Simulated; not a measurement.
# TlBiS2, r2SCAN: a self-consistent calculation at fixed positions

Program: an electronic-structure code (development build), plane waves with its own PAW datasets. The cell is a known structure type with other elements put in, at an estimated volume, with no exact symmetry. It was generated, and needn't be a real material.

## Input

Lengths are in Å, energies in eV and positions fractional. Keys for the starting density, mixing and convergence are left out.

```yaml
crystal:
  lattice:
    - [2.06397483, 3.4188987, -0.0443038]
    - [-1.95557101, 3.35631104, -0.07407729]
    - [0.01675655, -2.37981937, 7.00558293]
  atoms:
    - { symbol: Tl, position: [0.491855, 0.50067, 0.493068] }
    - { symbol: Bi, position: [0.017082, 0.012961, 0.009709] }
    - { symbol: S, position: [0.261557, 0.271236, 0.777671] }
    - { symbol: S, position: [0.724512, 0.752794, 0.197887] }
kpoints:
  mp_grid: { grid: [5, 5, 3], shift: [0.5, 0.0, 0.0] }
magnetization:
  spin_polarized: false
scf:
  occupations: { method: fermi_dirac }
  lower_state_search: "off"
hamiltonian:
  pseudopotentials: { kind: paw }
  xc: r2scan
basis:
  ecutwfc: 500
```

## Result

- Free energy: -25682.6469 eV per cell, -6420.6617 eV per atom (its zero depends on the PAW datasets)
- Energy extrapolated to zero smearing: -25682.6466 eV per cell
- Valence electrons: 40
- k-points at the start of the run: 38
- Spin: not polarised

Electrons near each atom are the smooth valence density's integral over a sphere (radii in Å: Tl 1.40, Bi 1.40, S 1.32). The spheres may overlap, only waves up to 11 Å⁻¹ are summed, and the values aren't ionic charges.

| Atom | Electrons |
|---|---|
| Tl 1 | 11.23 |
| Bi 2 | 12.76 |
| S 3 | 5.33 |
| S 4 | 5.44 |

Long-wave Fourier components of the smooth valence density, as the integral over the cell of the density times exp(-iG·r), in electrons:

| h k l | d, Å | Re | Im |
|---|---|---|---|
| 0 0 1 | 6.962 | 4.17 | -1.04 |
| 0 0 2 | 3.481 | 11.2 | -1.25 |
| 1 0 0 | 3.454 | 0.21 | -1.37 |
| 1 1 -1 | 3.360 | 0.43 | -1.09 |
| 0 1 0 | 3.346 | 0.59 | -0.64 |
| 1 0 -1 | 3.327 | 10.1 | -0.14 |
| 0 1 -1 | 3.270 | 10.2 | 0.36 |
| 1 1 0 | 3.187 | 9.80 | -1.03 |
| 1 0 1 | 2.904 | 18.9 | -0.03 |
| 1 1 -2 | 2.887 | 18.8 | -1.66 |
| 0 1 1 | 2.814 | 18.2 | -0.77 |
| 1 0 -2 | 2.691 | -0.79 | 0.51 |
| 0 1 -2 | 2.682 | -0.94 | 1.27 |
| 1 1 1 | 2.586 | -1.00 | -2.24 |

This state isn't known to be the ground state.
